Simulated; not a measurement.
# NiAs, PBE: a self-consistent calculation at fixed positions

Program: an electronic-structure code (development build), plane waves with its own PAW datasets. The cell is a known structure type with other elements put in, at an estimated volume. It was generated, and needn't be a real material.

## Input

Lengths are in Å, energies in eV and positions fractional. Keys for the starting density, mixing and convergence are left out.

```yaml
crystal:
  lattice:
    - [0.0, 2.52775282, 2.52775282]
    - [2.52775282, 0.0, 2.52775282]
    - [2.52775282, 2.52775282, 0.0]
  atoms:
    - { symbol: Ni, position: [0.0, 0.0, 0.0], spin: 3.0 }
    - { symbol: As, position: [0.5, 0.5, 0.5] }
kpoints:
  mp_grid: { grid: [6, 6, 6], shift: [0.0, 0.0, 0.0] }
magnetization:
  spin_polarized: true
scf:
  occupations: { method: fermi_dirac }
hamiltonian:
  pseudopotentials: { kind: paw }
  xc: pbe
basis:
  ecutwfc: 420
```

## Result

- Free energy: -10695.8501 eV per cell, -5347.9250 eV per atom (its zero depends on the PAW datasets)
- Energy extrapolated to zero smearing: -10695.8210 eV per cell
- Valence electrons: 33
- k-points at the start of the run: 16
- Spin: collinear, with every site's spin moment under 0.01 μB

Electrons near each atom are the smooth valence density's integral over a sphere (radii in Å: Ni 1.38, As 1.40). The spheres may overlap, only waves up to 11 Å⁻¹ are summed, and the values aren't ionic charges.

| Atom | Electrons |
|---|---|
| Ni 1 | 17.60 |
| As 2 | 14.05 |

Long-wave Fourier components of the smooth valence density, as the integral over the cell of the density times exp(-iG·r), in electrons:

| h k l | d, Å | Re | Im |
|---|---|---|---|
| 1 1 1 | 2.919 | 3.59 | 0.00 |
| 0 0 1 | 2.919 | 3.59 | 0.00 |
| 0 1 0 | 2.919 | 3.59 | 0.00 |
| 1 0 0 | 2.919 | 3.59 | 0.00 |
| 0 1 1 | 2.528 | 21.2 | 0.00 |
| 1 0 1 | 2.528 | 21.2 | 0.00 |
| 1 1 0 | 2.528 | 21.2 | 0.00 |
| 1 2 1 | 1.787 | 15.8 | 0.00 |
| 2 1 1 | 1.787 | 15.8 | 0.00 |
| 0 1 -1 | 1.787 | 15.8 | 0.00 |
| 1 0 -1 | 1.787 | 15.8 | 0.00 |
| 1 1 2 | 1.787 | 15.8 | 0.00 |
| 1 -1 0 | 1.787 | 15.8 | 0.00 |
| 0 1 2 | 1.524 | 2.79 | 0.00 |

This state isn't known to be the ground state.
